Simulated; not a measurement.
# Y2H4, a composed functional: a self-consistent calculation at fixed positions

Program: an electronic-structure code (development build), plane waves with its own PAW datasets. The cell is strained, with displaced atoms. It was generated, and needn't be a real material.

## Input

Lengths are in Å, energies in eV and positions fractional. Keys for the starting density, mixing and convergence are left out.

```yaml
crystal:
  lattice:
    - [-2.655831, 5.163298, 2.686265]
    - [2.65476, -0.001416, 2.688026]
    - [2.632976, 2.560038, 0.020368]
  atoms:
    - { symbol: "Y", position: [0.004113, 0.076272, 0.892873] }
    - { symbol: "Y", position: [0.540786, 0.443877, 0.129781] }
    - { symbol: H, position: [0.123884, 0.444416, 0.177739] }
    - { symbol: H, position: [0.593693, 0.862215, 0.274589] }
    - { symbol: H, position: [0.380319, 0.08259, 0.826228] }
    - { symbol: H, position: [0.875846, 0.756665, 0.65997] }
kpoints:
  mp_grid: { grid: [3, 6, 6], shift: [0.0, 0.5, 0.0] }
magnetization:
  spin_polarized: false
scf:
  occupations: { method: cold, width: 0.0116 }
  lower_state_search: "off"
hamiltonian:
  pseudopotentials: { kind: paw }
  xc: { exchange: slater, correlation: pbe }
basis:
  ecutwfc: 420
```

## Result

- Free energy: -7467.4171 eV per cell, -1244.5695 eV per atom (its zero depends on the PAW datasets)
- Energy extrapolated to zero smearing: -7467.4171 eV per cell
- Valence electrons: 26
- k-points at the start of the run: 54
- Spin: not polarised

Electrons near each atom are the smooth valence density's integral over a sphere (radii in Å: Y 1.40, H 0.66). The spheres may overlap, only waves up to 11 Å⁻¹ are summed, and the values aren't ionic charges.

| Atom | Electrons |
|---|---|
| Y 1 | 8.92 |
| Y 2 | 8.97 |
| H 3 | 0.61 |
| H 4 | 0.66 |
| H 5 | 0.60 |
| H 6 | 0.63 |

Long-wave Fourier components of the smooth valence density, as the integral over the cell of the density times exp(-iG·r), in electrons:

| h k l | d, Å | Re | Im |
|---|---|---|---|
| 1 0 0 | 6.090 | 0.16 | 1.91 |
| 0 1 0 | 3.216 | 0.18 | -3.85 |
| 0 1 1 | 3.185 | 0.42 | 3.56 |
| 1 0 1 | 3.104 | 1.48 | 7.37 |
| 1 -1 0 | 3.046 | 8.98 | -0.51 |
| 2 0 0 | 3.045 | 10.3 | -2.83 |
| 1 1 1 | 3.043 | 8.66 | -2.52 |
| 0 0 1 | 3.012 | 7.80 | -0.67 |
| 1 1 0 | 2.677 | 6.30 | -1.37 |
| 1 -1 -1 | 2.644 | 6.35 | -0.50 |
| 2 0 1 | 2.571 | 2.39 | -2.17 |
| 1 0 -1 | 2.421 | -0.44 | -5.28 |
| 2 1 1 | 2.416 | 1.77 | 3.70 |
| 2 -1 0 | 2.405 | 1.24 | 5.13 |

This state isn't known to be the ground state.
